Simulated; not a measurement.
# In3NSc3Li2O4, a composed functional: a self-consistent calculation at fixed positions

Program: an electronic-structure code (development build), plane waves with its own PAW datasets. The cell is a stack of two films. It was generated, and needn't be a real material.

## Input

Lengths are in Å, energies in eV and positions fractional. Keys for the starting density, mixing and convergence are left out.

```yaml
crystal:
  lattice:
    - [4.413475, 0.005299, 0.047063]
    - [-0.005299, -4.357833, -0.045408]
    - [0.105789, 0.102067, 10.0618]
  atoms:
    - { symbol: In, position: [0.693508, 0.448536, 0.342933] }
    - { symbol: "N", position: [0.219922, 0.96385, 0.117097] }
    - { symbol: Sc, position: [0.193967, 0.966803, 0.331352] }
    - { symbol: Sc, position: [0.204218, 0.441401, 0.125991] }
    - { symbol: Sc, position: [0.743535, 0.938082, 0.118106] }
    - { symbol: In, position: [0.33347, 0.12885, 0.817338] }
    - { symbol: In, position: [0.356439, 0.663899, 0.592352] }
    - { symbol: Li, position: [0.854762, 0.597782, 0.820665] }
    - { symbol: Li, position: [0.837671, 0.146567, 0.615024] }
    - { symbol: O, position: [0.340541, 0.141478, 0.603755] }
    - { symbol: O, position: [0.825238, 0.140791, 0.831589] }
    - { symbol: O, position: [0.360107, 0.621923, 0.849] }
    - { symbol: O, position: [0.838519, 0.634972, 0.607377] }
kpoints:
  mp_grid: { grid: [4, 4, 2], shift: [0.5, 0.5, 0.0] }
magnetization:
  spin_polarized: false
scf:
  occupations: { method: fermi_dirac }
  lower_state_search: "off"
hamiltonian:
  pseudopotentials: { kind: paw }
  xc: { exchange: r2scan, correlation: pbesol }
basis:
  ecutwfc: 500
```

## Result

- Free energy: -26378.1120 eV per cell, -2029.0855 eV per atom (its zero depends on the PAW datasets)
- Energy extrapolated to zero smearing: -26378.0479 eV per cell
- Valence electrons: 107
- k-points at the start of the run: 16
- Spin: not polarised

Electrons near each atom are the smooth valence density's integral over a sphere (radii in Å: In 1.40, N 1.02, Sc 1.40, Li 1.40, O 0.95). The spheres may overlap, only waves up to 11 Å⁻¹ are summed, and the values aren't ionic charges.

| Atom | Electrons |
|---|---|
| In 1 | 11.59 |
| N 2 | 4.99 |
| Sc 3 | 9.58 |
| Sc 4 | 9.70 |
| Sc 5 | 9.62 |
| In 6 | 11.49 |
| In 7 | 11.53 |
| Li 8 | 3.09 |
| Li 9 | 3.03 |
| O 10 | 5.73 |
| O 11 | 5.66 |
| O 12 | 5.64 |
| O 13 | 5.66 |

Long-wave Fourier components of the smooth valence density, as its integral over the cell times exp(-iG·r), in electrons:

| h k l | d, Å | Re | Im |
|---|---|---|---|
| 0 0 1 | 10.059 | -2.45 | 2.56 |
| 0 0 2 | 5.029 | -13.8 | -7.72 |
| 1 0 0 | 4.413 | -7.14 | -13.6 |
| 0 1 0 | 4.357 | 3.10 | -0.07 |
| 1 0 1 | 4.073 | 10.2 | -9.25 |
| 0 1 -1 | 4.028 | 6.98 | -6.14 |
| 1 0 -1 | 4.010 | -1.40 | 5.62 |
| 0 1 1 | 3.969 | 10.6 | -4.92 |
| 0 0 3 | 3.353 | -9.32 | 2.59 |
| 1 0 2 | 3.352 | -5.76 | -2.02 |
| 0 1 -2 | 3.327 | -14.5 | 7.12 |
| 1 0 -2 | 3.283 | 4.76 | 3.17 |
| 0 1 2 | 3.260 | 6.31 | 7.00 |
| 1 -1 0 | 3.104 | 2.94 | -5.54 |

This state isn't known to be the ground state.
